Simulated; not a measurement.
# C2B4Li4, PBE: a self-consistent calculation at fixed positions

Program: an electronic-structure code (development build), plane waves with its own PAW datasets. The cell is strained, with displaced atoms. It was generated, and needn't be a real material.

## Input

Lengths are in Å, energies in eV and positions fractional. Keys for the starting density, mixing and convergence are left out.

```yaml
crystal:
  lattice:
    - [4.107672, -0.107208, -0.07002]
    - [-0.107208, 4.077818, -0.01399]
    - [-0.120207, -0.024018, 7.193785]
  atoms:
    - { symbol: C, position: [0.00034, 0.492815, 0.228944] }
    - { symbol: C, position: [0.488542, 0.999522, 0.782881] }
    - { symbol: B, position: [0.270165, 0.501731, 0.04731] }
    - { symbol: B, position: [0.488917, 0.753744, 0.956768] }
    - { symbol: B, position: [0.754803, 0.513919, 0.054532] }
    - { symbol: B, position: [0.501567, 0.221405, 0.96008] }
    - { symbol: Li, position: [0.002286, 0.015885, 0.506959] }
    - { symbol: Li, position: [0.507228, 0.501776, 0.502482] }
    - { symbol: Li, position: [0.473356, 0.00606, 0.201259] }
    - { symbol: Li, position: [0.987615, 0.520796, 0.774879] }
kpoints:
  mp_grid: { grid: [5, 5, 3], shift: [0.5, 0.0, 0.0] }
magnetization:
  spin_polarized: false
scf:
  occupations: { method: fermi_dirac }
  lower_state_search: "off"
hamiltonian:
  pseudopotentials: { kind: paw }
  xc: pbe
basis:
  ecutwfc: 420
```

## Result

- Free energy: -1939.0932 eV per cell, -193.9093 eV per atom (its zero depends on the PAW datasets)
- Energy extrapolated to zero smearing: -1939.0603 eV per cell
- Valence electrons: 32
- k-points at the start of the run: 38
- Spin: not polarised

Electrons near each atom are the smooth valence density's integral over a sphere (radii in Å: C 1.06, B 1.15, Li 1.40). The spheres may overlap, only waves up to 11 Å⁻¹ are summed, and the values aren't ionic charges.

| Atom | Electrons |
|---|---|
| C 1 | 3.65 |
| C 2 | 3.77 |
| B 3 | 3.51 |
| B 4 | 3.73 |
| B 5 | 3.48 |
| B 6 | 3.58 |
| Li 7 | 2.47 |
| Li 8 | 2.41 |
| Li 9 | 3.11 |
| Li 10 | 2.74 |

Long-wave Fourier components of the smooth valence density, as its integral over the cell times exp(-iG·r), in electrons:

| h k l | d, Å | Re | Im |
|---|---|---|---|
| 0 0 1 | 7.191 | 7.37 | -0.11 |
| 1 0 0 | 4.102 | -4.12 | -0.50 |
| 0 1 0 | 4.074 | -3.48 | 0.13 |
| 1 0 -1 | 3.616 | -3.99 | 2.15 |
| 0 0 2 | 3.595 | 1.04 | -0.72 |
| 0 1 -1 | 3.557 | -2.01 | -2.44 |
| 0 1 1 | 3.532 | -2.89 | 3.18 |
| 1 0 1 | 3.512 | -4.23 | -2.70 |
| 1 -1 0 | 2.969 | -4.75 | -0.67 |
| 1 1 0 | 2.817 | -4.39 | -0.72 |
| 1 -1 -1 | 2.763 | -5.17 | -0.14 |
| 1 0 -2 | 2.750 | -2.57 | 0.91 |
| 1 -1 1 | 2.727 | -4.79 | -0.32 |
| 0 1 -2 | 2.706 | -1.28 | -0.97 |

This state isn't known to be the ground state.
